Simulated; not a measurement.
# Lu2Ge2O11AlAs, a composed functional: a self-consistent calculation at fixed positions

Program: an electronic-structure code (development build), plane waves with its own PAW datasets. The cell is a stack of two films. It was generated, and needn't be a real material.

## Input

Lengths are in Å, energies in eV and positions fractional. Keys for the starting density, mixing and convergence are left out.

```yaml
crystal:
  lattice:
    - [5.326569, 0.088883, 0.027921]
    - [0.121444, -5.009665, -0.061256]
    - [0.049875, 0.121878, 9.567706]
  atoms:
    - { symbol: Lu, position: [0.026417, 0.160223, 0.121831] }
    - { symbol: Lu, position: [0.23639, 0.268336, 0.488964] }
    - { symbol: Ge, position: [0.785491, 0.838617, 0.44034] }
    - { symbol: Ge, position: [0.472259, 0.586173, 0.172766] }
    - { symbol: O, position: [0.628736, 0.706697, 0.307732] }
    - { symbol: O, position: [0.930611, 0.568543, 0.548092] }
    - { symbol: O, position: [0.369244, 0.849142, 0.074625] }
    - { symbol: O, position: [0.012791, 0.004711, 0.361276] }
    - { symbol: O, position: [0.681979, 0.363629, 0.070619] }
    - { symbol: O, position: [0.278992, 0.41549, 0.25971] }
    - { symbol: O, position: [0.609263, 0.065358, 0.553111] }
    - { symbol: Al, position: [0.888661, 0.547475, 0.891647] }
    - { symbol: As, position: [0.920904, 0.061229, 0.70936] }
    - { symbol: O, position: [0.502313, 0.195357, 0.705697] }
    - { symbol: O, position: [0.041594, 0.183152, 0.894162] }
    - { symbol: O, position: [0.039972, 0.655981, 0.704175] }
    - { symbol: O, position: [0.548188, 0.694137, 0.873406] }
kpoints:
  mp_grid: { grid: [4, 4, 2], shift: [0.0, 0.5, 0.5] }
magnetization:
  spin_polarized: false
scf:
  occupations: { method: fermi_dirac, width: 0.0385 }
  lower_state_search: "off"
hamiltonian:
  pseudopotentials: { kind: paw }
  xc: { exchange: { slater: 0.61, b88: 0.39 }, correlation: pbe }
basis:
  ecutwfc: 420
```

## Result

- Free energy: -48962.8174 eV per cell, -2880.1657 eV per atom (its zero depends on the PAW datasets)
- Energy extrapolated to zero smearing: -48962.7932 eV per cell
- Valence electrons: 162
- k-points at the start of the run: 16
- Spin: not polarised

Electrons near each atom are the smooth valence density's integral over a sphere (radii in Å: Lu 1.40, Ge 1.40, O 0.95, Al 1.40, As 1.40). The spheres may overlap, only waves up to 11 Å⁻¹ are summed, and the values aren't ionic charges.

| Atom | Electrons |
|---|---|
| Lu 1 | 22.90 |
| Lu 2 | 22.89 |
| Ge 3 | 15.30 |
| Ge 4 | 15.95 |
| O 5 | 5.98 |
| O 6 | 5.60 |
| O 7 | 5.61 |
| O 8 | 5.82 |
| O 9 | 5.65 |
| O 10 | 5.90 |
| O 11 | 5.67 |
| Al 12 | 2.29 |
| As 13 | 13.91 |
| O 14 | 5.33 |
| O 15 | 5.61 |
| O 16 | 5.49 |
| O 17 | 5.33 |

Long-wave Fourier components of the smooth valence density, as its integral over the cell times exp(-iG·r), in electrons:

| h k l | d, Å | Re | Im |
|---|---|---|---|
| 0 0 1 | 9.565 | -15.5 | -17.5 |
| 1 0 0 | 5.327 | 21.3 | -4.52 |
| 0 1 0 | 5.010 | 13.3 | -24.8 |
| 0 0 2 | 4.782 | 9.86 | -24.5 |
| 1 0 1 | 4.676 | -14.7 | 9.17 |
| 1 0 -1 | 4.633 | 5.70 | -6.94 |
| 0 1 -1 | 4.484 | -7.44 | -8.64 |
| 0 1 1 | 4.393 | -4.12 | 11.4 |
| 1 1 0 | 3.664 | -1.86 | -15.4 |
| 1 -1 0 | 3.635 | 53.8 | 35.5 |
| 1 0 2 | 3.578 | -2.39 | -12.7 |
| 1 0 -2 | 3.540 | 8.46 | -0.84 |
| 0 1 -2 | 3.503 | 23.5 | -13.1 |
| 1 1 -1 | 3.434 | 61.9 | -32.9 |

This state isn't known to be the ground state.
